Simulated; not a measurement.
# PbAu2Si2, LDA +U: a self-consistent calculation at fixed positions

Program: an electronic-structure code (development build), plane waves with its own PAW datasets. The cell is a known structure type with other elements put in, then strained and with its atoms displaced. It was generated, and needn't be a real material.

## Input

Lengths are in Å, energies in eV and positions fractional. Keys for the starting density, mixing and convergence are left out.

```yaml
crystal:
  lattice:
    - [0.062681, 4.415594, 0.01355]
    - [4.324404, 0.062681, -0.004905]
    - [2.199425, 2.222888, -5.272484]
  atoms:
    - { symbol: Pb, position: [0.962552, 0.009412, 0.966144] }
    - { symbol: Au, position: [0.759787, 0.307142, 0.478983] }
    - { symbol: Au, position: [0.27012, 0.818005, 0.529798] }
    - { symbol: Si, position: [0.347739, 0.285597, 0.356209] }
    - { symbol: Si, position: [0.641767, 0.697717, 0.662107] }
kpoints:
  mp_grid: { grid: [5, 5, 4], shift: [0.5, 0.0, 0.5] }
magnetization:
  spin_polarized: false
scf:
  occupations: { method: gaussian, width: 0.0694 }
  lower_state_search: "off"
hamiltonian:
  pseudopotentials: { kind: paw }
  xc: lda
  hubbard:
    projectors: all-electron-ortho-atomic
    sites: [{ species: Au, l: d, u_eff: 5.22 }]
basis:
  ecutwfc: 420
```

## Result

- Free energy: -38541.9164 eV per cell, -7708.3833 eV per atom (its zero depends on the PAW datasets)
- Energy extrapolated to zero smearing: -38541.9130 eV per cell
- Valence electrons: 60
- k-points at the start of the run: 50
- Spin: not polarised

Electrons near each atom are the smooth valence density's integral over a sphere (radii in Å: Pb 1.40, Au 1.40, Si 1.40). The spheres may overlap, only waves up to 11 Å⁻¹ are summed, and the values aren't ionic charges.

| Atom | Electrons |
|---|---|
| Pb 1 | 11.89 |
| Au 2 | 18.42 |
| Au 3 | 18.75 |
| Si 4 | 5.05 |
| Si 5 | 4.19 |

Eigenvalues of the Hubbard occupation matrices (for one spin):

- Au 2 5d: 0.92 0.97 0.97 0.98 0.98
- Au 3 5d: 0.92 0.95 0.97 0.97 0.98

Long-wave Fourier components of the smooth valence density, as its integral over the cell times exp(-iG·r), in electrons:

| h k l | d, Å | Re | Im |
|---|---|---|---|
| 0 0 1 | 5.277 | -23.8 | 3.34 |
| 1 0 0 | 4.081 | 5.98 | 2.27 |
| 1 0 1 | 4.063 | 12.9 | 3.48 |
| 0 1 1 | 4.004 | 1.87 | 3.76 |
| 0 1 0 | 3.997 | 9.28 | -1.01 |
| 1 1 1 | 3.134 | -11.1 | 14.8 |
| 1 -1 0 | 3.045 | -13.5 | -4.92 |
| 1 0 -1 | 2.759 | 5.73 | 0.50 |
| 1 0 2 | 2.743 | -0.56 | 5.08 |
| 0 1 2 | 2.732 | 14.5 | -0.97 |
| 0 1 -1 | 2.725 | 10.3 | -2.57 |
| 1 1 0 | 2.698 | 24.2 | -8.93 |
| 1 1 2 | 2.691 | 21.3 | -6.44 |
| 1 -1 -1 | 2.644 | 25.5 | 7.13 |

This state isn't known to be the ground state.
